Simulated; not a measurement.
# SiAg3, a composed functional: a self-consistent calculation at fixed positions

Program: an electronic-structure code (development build), plane waves with its own PAW datasets. The cell is a known structure type with other elements put in, at an estimated volume, with no exact symmetry. It was generated, and needn't be a real material.

## Input

Lengths are in Å, energies in eV and positions fractional. Keys for the starting density, mixing and convergence are left out.

```yaml
crystal:
  lattice:
    - [2.76078754, -0.02252078, -0.00111067]
    - [-0.03614612, 4.59005586, -0.02393774]
    - [-0.00192611, -0.02585079, 4.81949745]
  atoms:
    - { symbol: Si, position: [0.031671, 0.998799, 0.985332] }
    - { symbol: Ag, position: [0.480409, 0.952636, 0.423915] }
    - { symbol: Ag, position: [0.929713, 0.51161, 0.669951] }
    - { symbol: Ag, position: [0.548996, 0.526723, 0.146596] }
kpoints:
  mp_grid: { grid: [6, 4, 4], shift: [0.0, 0.5, 0.0] }
magnetization:
  spin_polarized: false
scf:
  occupations: { method: fermi_dirac }
  lower_state_search: "off"
hamiltonian:
  pseudopotentials: { kind: paw }
  xc: { exchange: r2scan, correlation: pbesol }
basis:
  ecutwfc: 500
```

## Result

- Free energy: -23476.5286 eV per cell, -5869.1322 eV per atom (its zero depends on the PAW datasets)
- Energy extrapolated to zero smearing: -23476.5098 eV per cell
- Valence electrons: 61
- k-points at the start of the run: 48
- Spin: not polarised

Electrons near each atom are the smooth valence density's integral over a sphere (radii in Å: Si 1.40, Ag 1.40). The spheres may overlap, only waves up to 11 Å⁻¹ are summed, and the values aren't ionic charges.

| Atom | Electrons |
|---|---|
| Si 1 | 3.39 |
| Ag 2 | 18.44 |
| Ag 3 | 18.32 |
| Ag 4 | 18.47 |

Long-wave Fourier components of the smooth valence density, as its integral over the cell times exp(-iG·r), in electrons:

| h k l | d, Å | Re | Im |
|---|---|---|---|
| 0 0 1 | 4.819 | -9.81 | -5.85 |
| 0 1 0 | 4.589 | -13.9 | 8.42 |
| 0 1 -1 | 3.341 | -14.5 | 4.41 |
| 0 1 1 | 3.306 | -8.86 | -9.62 |
| 1 0 0 | 2.760 | -11.5 | 7.04 |
| 0 0 2 | 2.410 | -2.02 | -10.2 |
| 1 0 -1 | 2.396 | 0.97 | -20.1 |
| 1 0 1 | 2.394 | -2.98 | 21.8 |
| 1 -1 0 | 2.382 | -8.56 | -4.80 |
| 1 1 0 | 2.349 | -9.42 | -12.6 |
| 0 2 0 | 2.295 | 27.6 | 0.83 |
| 0 1 -2 | 2.143 | 12.6 | -22.8 |
| 1 -1 1 | 2.140 | 21.1 | -10.0 |
| 1 -1 -1 | 2.132 | 13.6 | 9.90 |

This state isn't known to be the ground state.
